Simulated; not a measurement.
# Ca2H2Br2, r2SCAN with spin-orbit coupling: a self-consistent calculation at fixed positions

Program: an electronic-structure code (development build), plane waves with its own PAW datasets. The cell is strained, with displaced atoms. It was generated, and needn't be a real material.

## Input

Lengths are in Å, energies in eV and positions fractional. Keys for the starting density, mixing and convergence are left out.

```yaml
crystal:
  lattice:
    - [3.763646, 0.05761, 0.033862]
    - [0.05761, 3.735946, 0.021487]
    - [0.069436, 0.04406, 7.941088]
  atoms:
    - { symbol: Ca, position: [0.0025, 0.504756, 0.139921] }
    - { symbol: Ca, position: [0.521199, 0.007223, 0.860749] }
    - { symbol: H, position: [0.023069, 0.004716, 0.02097] }
    - { symbol: H, position: [0.483043, 0.465217, 0.012191] }
    - { symbol: Br, position: [0.998845, 0.522139, 0.678607] }
    - { symbol: Br, position: [0.489758, 0.02236, 0.330832] }
kpoints:
  mp_grid: { grid: [5, 5, 3], shift: [0.0, 0.0, 0.5] }
magnetization:
  noncollinear: true
  spin_orbit: true
scf:
  occupations: { method: fermi_dirac, width: 0.0689 }
hamiltonian:
  pseudopotentials: { kind: paw_fr }
  xc: r2scan
basis:
  ecutwfc: 500
```

## Result

- Free energy: -9261.6200 eV per cell, -1543.6033 eV per atom (its zero depends on the PAW datasets)
- Energy extrapolated to zero smearing: -9261.6200 eV per cell
- Valence electrons: 36
- k-points at the start of the run: 38
- Spin: spinor wavefunctions, with every site's spin moment under 0.01 μB

Electrons near each atom are the smooth valence density's integral over a sphere (radii in Å: Ca 1.40, H 0.66, Br 1.40). The spheres may overlap, only waves up to 11 Å⁻¹ are summed, and the values aren't ionic charges.

| Atom | Electrons |
|---|---|
| Ca 1 | 8.54 |
| Ca 2 | 8.47 |
| H 3 | 0.73 |
| H 4 | 0.73 |
| Br 5 | 6.15 |
| Br 6 | 6.15 |

Long-wave Fourier components of the smooth valence density, as its integral over the cell times exp(-iG·r), in electrons:

| h k l | d, Å | Re | Im |
|---|---|---|---|
| 0 0 1 | 7.940 | 7.63 | -0.10 |
| 0 0 2 | 3.970 | -5.57 | -0.06 |
| 1 0 0 | 3.762 | 0.06 | 0.32 |
| 0 1 0 | 3.735 | 0.02 | -0.34 |
| 1 0 1 | 3.423 | -0.76 | -2.75 |
| 0 1 1 | 3.394 | -0.74 | 2.84 |
| 1 0 -1 | 3.377 | 1.16 | 3.45 |
| 0 1 -1 | 3.365 | 0.39 | -3.37 |
| 1 0 2 | 2.755 | -0.98 | -14.5 |
| 0 1 2 | 2.735 | 1.17 | 13.7 |
| 1 0 -2 | 2.707 | 0.34 | 13.7 |
| 0 1 -2 | 2.705 | -0.60 | -14.0 |
| 1 1 0 | 2.692 | -13.1 | 1.72 |
| 0 0 3 | 2.647 | -3.12 | -0.79 |

This state isn't known to be the ground state.
